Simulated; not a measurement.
# O2Al4Mn4Bi4, r2SCAN: a self-consistent calculation at fixed positions

Program: an electronic-structure code (development build), plane waves with its own PAW datasets. The cell is a known structure type with other elements put in, at an estimated volume. It was generated, and needn't be a real material.

## Input

Lengths are in Å, energies in eV and positions fractional. Keys for the starting density, mixing and convergence are left out.

```yaml
crystal:
  lattice:
    - [2.13831579, 3.70367262, 0.0]
    - [-2.13831579, 3.70367262, 0.0]
    - [0.0, 0.0, 17.89454163]
  atoms:
    - { symbol: O, position: [0.3333, 0.3334, 0.75] }
    - { symbol: O, position: [0.6666, 0.6667, 0.25] }
    - { symbol: Al, position: [0.0, 0.0, 0.0] }
    - { symbol: Al, position: [0.0, 0.0, 0.5] }
    - { symbol: Mn, position: [0.3333, 0.3334, 0.6499] }
    - { symbol: Mn, position: [0.6666, 0.6667, 0.1499] }
    - { symbol: Mn, position: [0.3333, 0.3334, 0.8501] }
    - { symbol: Mn, position: [0.6667, 0.6667, 0.3501] }
    - { symbol: Bi, position: [0.3333, 0.3334, 0.3883] }
    - { symbol: Bi, position: [0.6666, 0.6667, 0.8883] }
    - { symbol: Bi, position: [0.3333, 0.3334, 0.1117] }
    - { symbol: Bi, position: [0.6667, 0.6667, 0.6117] }
    - { symbol: Al, position: [0.0, 0.0, 0.25] }
    - { symbol: Al, position: [0.0, 0.0, 0.75] }
kpoints:
  mp_grid: { grid: [5, 5, 1], shift: [0.0, 0.0, 0.5] }
magnetization:
  spin_polarized: false
scf:
  occupations: { method: fermi_dirac }
  lower_state_search: "off"
hamiltonian:
  pseudopotentials: { kind: paw }
  xc: r2scan
basis:
  ecutwfc: 500
```

## Result

- Free energy: -68546.1956 eV per cell, -4896.1568 eV per atom (its zero depends on the PAW datasets)
- Energy extrapolated to zero smearing: -68545.9762 eV per cell
- Valence electrons: 144
- k-points at the start of the run: 13
- Spin: not polarised

Electrons near each atom are the smooth valence density's integral over a sphere (radii in Å: O 0.95, Al 1.40, Mn 1.40, Bi 1.40). The spheres may overlap, only waves up to 11 Å⁻¹ are summed, and the values aren't ionic charges.

| Atom | Electrons |
|---|---|
| O 1 | 5.74 |
| O 2 | 5.74 |
| Al 3 | 1.68 |
| Al 4 | 1.68 |
| Mn 5 | 15.05 |
| Mn 6 | 15.05 |
| Mn 7 | 15.05 |
| Mn 8 | 15.05 |
| Bi 9 | 13.06 |
| Bi 10 | 13.06 |
| Bi 11 | 13.06 |
| Bi 12 | 13.06 |
| Al 13 | 1.67 |
| Al 14 | 1.67 |

Long-wave Fourier components of the smooth valence density, as its integral over the cell times exp(-iG·r), in electrons:

| h k l | d, Å | Re | Im |
|---|---|---|---|
| 0 0 2 | 8.947 | -20.0 | 0.00 |
| 0 0 4 | 4.474 | -66.5 | 0.00 |
| 1 1 0 | 3.704 | -43.7 | 0.01 |
| 0 1 0 | 3.704 | -43.7 | 0.01 |
| 1 0 0 | 3.704 | -43.7 | -0.01 |
| 1 1 1 | 3.627 | -19.6 | 0.00 |
| 1 1 -1 | 3.627 | 19.6 | -0.01 |
| 0 1 1 | 3.627 | 19.6 | -0.01 |
| 0 1 -1 | 3.627 | -19.6 | 0.01 |
| 1 0 1 | 3.627 | 19.6 | 0.00 |
| 1 0 -1 | 3.627 | -19.6 | -0.01 |
| 1 1 2 | 3.422 | 8.62 | 0.00 |
| 1 1 -2 | 3.422 | 8.62 | 0.00 |
| 0 1 2 | 3.422 | 8.62 | 0.00 |

This state isn't known to be the ground state.
